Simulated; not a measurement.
# GeS, r2SCAN0: a self-consistent calculation at fixed positions

Program: an electronic-structure code (development build), plane waves with its own PAW datasets. The cell is a known structure type with other elements put in, at an estimated volume. It was generated, and needn't be a real material.

## Input

Lengths are in Å, energies in eV and positions fractional. Keys for the starting density, mixing and convergence are left out.

```yaml
crystal:
  lattice:
    - [0.0, 2.635219, 2.635219]
    - [2.635219, 0.0, 2.635219]
    - [2.635219, 2.635219, 0.0]
  atoms:
    - { symbol: Ge, position: [0.0, 0.0, 0.0] }
    - { symbol: S, position: [0.5, 0.5, 0.5] }
kpoints:
  mp_grid: { grid: [4, 4, 4], shift: [0, 0, 0] }
magnetization:
  spin_polarized: false
scf:
  occupations: { method: fermi_dirac }
hamiltonian:
  pseudopotentials: { kind: paw }
  xc: r2scan0
basis:
  ecutwfc: 500
```

## Result

The hybrid ran on the mesh above. Its free energy and density were then corrected to a 6×6×6 mesh, by adding the change that an r2SCAN run showed between the two meshes.

- Free energy: -5207.5755 eV per cell, -2603.7878 eV per atom (its zero depends on the PAW datasets)
- Valence electrons: 20
- k-points at the start of the run: 8
- Spin: not polarised

Electrons near each atom are the smooth valence density's integral over a sphere (radii in Å: Ge 1.40, S 1.32). The spheres may overlap, only waves up to 11 Å⁻¹ are summed, and the values aren't ionic charges.

| Atom | Electrons |
|---|---|
| Ge 1 | 12.76 |
| S 2 | 5.39 |

Long-wave Fourier components of the smooth valence density, as the integral over the cell of the density times exp(-iG·r), in electrons:

| h k l | d, Å | Re | Im |
|---|---|---|---|
| 0 0 1 | 3.043 | 6.98 | 0.00 |
| 0 1 0 | 3.043 | 6.98 | 0.00 |
| 1 0 0 | 3.043 | 6.98 | 0.00 |
| 1 1 1 | 3.043 | 6.98 | 0.00 |
| 0 1 1 | 2.635 | 10.9 | 0.00 |
| 1 0 1 | 2.635 | 10.9 | 0.00 |
| 1 1 0 | 2.635 | 10.9 | 0.00 |
| 0 1 -1 | 1.863 | 7.41 | 0.00 |
| 1 0 -1 | 1.863 | 7.41 | 0.00 |
| 1 1 2 | 1.863 | 7.41 | 0.00 |
| 1 2 1 | 1.863 | 7.41 | 0.00 |
| 1 -1 0 | 1.863 | 7.41 | 0.00 |
| 2 1 1 | 1.863 | 7.41 | 0.00 |
| 0 1 2 | 1.589 | 5.94 | 0.00 |

This state isn't known to be the ground state.
